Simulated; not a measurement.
# CsRbH4Mg, PBE: a self-consistent calculation at fixed positions

Program: an electronic-structure code (development build), plane waves with its own PAW datasets. The cell is a crystal's, with a point defect. It was generated, and needn't be a real material.

## Input

Lengths are in Å, energies in eV and positions fractional. Keys for the starting density, mixing and convergence are left out.

```yaml
crystal:
  lattice:
    - [-0.022276, 4.345897, 0.027274]
    - [4.174543, -0.022276, -0.024104]
    - [2.117278, 2.115255, -7.187845]
  atoms:
    - { symbol: Cs, position: [0.36753, 0.35111, 0.28342] }
    - { symbol: Rb, position: [0.641233, 0.645714, 0.708602] }
    - { symbol: H, position: [0.489202, 0.979086, 0.015603] }
    - { symbol: H, position: [0.001116, 0.498524, 0.999939] }
    - { symbol: Mg, position: [0.992693, 0.005392, 0.999172] }
    - { symbol: H, position: [0.125591, 0.125339, 0.731101] }
    - { symbol: H, position: [0.881684, 0.86767, 0.267587] }
kpoints:
  mp_grid: { grid: [4, 5, 3], shift: [0.5, 0.5, 0.5] }
magnetization:
  spin_polarized: false
scf:
  occupations: { method: fermi_dirac }
  lower_state_search: "off"
hamiltonian:
  pseudopotentials: { kind: paw }
  xc: pbe
basis:
  ecutwfc: 420
```

## Result

- Free energy: -10926.8819 eV per cell, -1560.9831 eV per atom (its zero depends on the PAW datasets)
- Energy extrapolated to zero smearing: -10926.8819 eV per cell
- Valence electrons: 32
- k-points at the start of the run: 30
- Spin: not polarised

Electrons near each atom are the smooth valence density's integral over a sphere (radii in Å: Cs 1.40, Rb 1.40, H 0.66, Mg 1.40). The spheres may overlap, only waves up to 11 Å⁻¹ are summed, and the values aren't ionic charges.

| Atom | Electrons |
|---|---|
| Cs 1 | 6.72 |
| Rb 2 | 7.47 |
| H 3 | 0.64 |
| H 4 | 0.64 |
| Mg 5 | 8.96 |
| H 6 | 0.64 |
| H 7 | 0.64 |

Long-wave Fourier components of the smooth valence density, as its integral over the cell times exp(-iG·r), in electrons:

| h k l | d, Å | Re | Im |
|---|---|---|---|
| 0 0 1 | 7.189 | 7.59 | 0.20 |
| 1 0 0 | 4.174 | 2.49 | 1.09 |
| 1 0 1 | 4.145 | 2.98 | -0.25 |
| 0 1 1 | 4.021 | 2.62 | -1.08 |
| 0 1 0 | 3.997 | 3.06 | 0.52 |
| 0 0 2 | 3.594 | -0.68 | -0.93 |
| 1 0 -1 | 3.240 | 13.1 | 0.34 |
| 1 0 2 | 3.199 | 13.1 | 0.25 |
| 0 1 2 | 3.166 | 12.8 | -0.37 |
| 0 1 -1 | 3.130 | 12.8 | 0.23 |
| 1 -1 0 | 3.026 | 14.4 | 0.37 |
| 1 1 1 | 2.995 | 14.3 | 0.12 |
| 1 -1 -1 | 2.806 | 3.99 | -0.62 |
| 1 -1 1 | 2.772 | 3.15 | 1.93 |

This state isn't known to be the ground state.
